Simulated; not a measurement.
# Ca3CsSn, a composed functional: a self-consistent calculation at fixed positions

Program: an electronic-structure code (development build), plane waves with its own PAW datasets. The cell is a known structure type with other elements put in, at an estimated volume. It was generated, and needn't be a real material.

## Input

Lengths are in Å, energies in eV and positions fractional. Keys for the starting density, mixing and convergence are left out.

```yaml
crystal:
  lattice:
    - [3.824621, 2.208142, 3.236619]
    - [-3.824621, 2.208142, 3.236619]
    - [0.0, -4.416293, 3.236619]
  atoms:
    - { symbol: Ca, position: [0.50693, 0.99874, 0.50693] }
    - { symbol: Ca, position: [0.50693, 0.50693, 0.99874] }
    - { symbol: Ca, position: [0.99874, 0.50693, 0.50693] }
    - { symbol: Cs, position: [0.01, 0.01, 0.01] }
    - { symbol: Sn, position: [0.53943, 0.53943, 0.53943] }
kpoints:
  mp_grid: { grid: [2, 2, 2], shift: [0, 0, 0] }
magnetization:
  spin_polarized: false
scf:
  occupations: { method: fermi_dirac }
hamiltonian:
  pseudopotentials: { kind: paw }
  xc: { exchange: pbe, correlation: pbe, exx: { coeff: 0.293 } }
basis:
  ecutwfc: 420
```

## Result

The hybrid ran on the mesh above. Its free energy and density were then corrected to a 4×4×4 mesh, by adding the change that a PBE run showed between the two meshes.

- Free energy: -17154.5775 eV per cell, -3430.9155 eV per atom (its zero depends on the PAW datasets)
- Valence electrons: 53
- k-points at the start of the run: 4
- Spin: not polarised

Electrons near each atom are the smooth valence density's integral over a sphere (radii in Å: Ca 1.40, Cs 1.40, Sn 1.40). The spheres may overlap, only waves up to 11 Å⁻¹ are summed, and the values aren't ionic charges.

| Atom | Electrons |
|---|---|
| Ca 1 | 8.57 |
| Ca 2 | 8.57 |
| Ca 3 | 8.57 |
| Cs 4 | 6.70 |
| Sn 5 | 12.81 |

Long-wave Fourier components of the smooth valence density, as its integral over the cell times exp(-iG·r), in electrons:

| h k l | d, Å | Re | Im |
|---|---|---|---|
| 0 0 1 | 5.472 | -13.2 | 3.32 |
| 1 0 0 | 5.472 | -13.2 | 3.32 |
| 0 1 0 | 5.472 | -13.2 | 3.32 |
| 1 0 1 | 3.916 | 6.58 | -5.49 |
| 1 1 0 | 3.916 | 6.58 | -5.49 |
| 0 1 1 | 3.916 | 6.58 | -5.49 |
| 0 1 -1 | 3.825 | 7.67 | 0.00 |
| 1 0 -1 | 3.825 | 7.67 | 0.00 |
| 1 -1 0 | 3.825 | 7.67 | 0.00 |
| 1 1 1 | 3.237 | 14.4 | 3.90 |
| 1 1 -1 | 3.135 | 12.1 | 1.42 |
| 1 -1 1 | 3.135 | 12.1 | 1.42 |
| 1 -1 -1 | 3.135 | 12.1 | -1.42 |
| 0 0 2 | 2.736 | 24.4 | -4.73 |

This state isn't known to be the ground state.
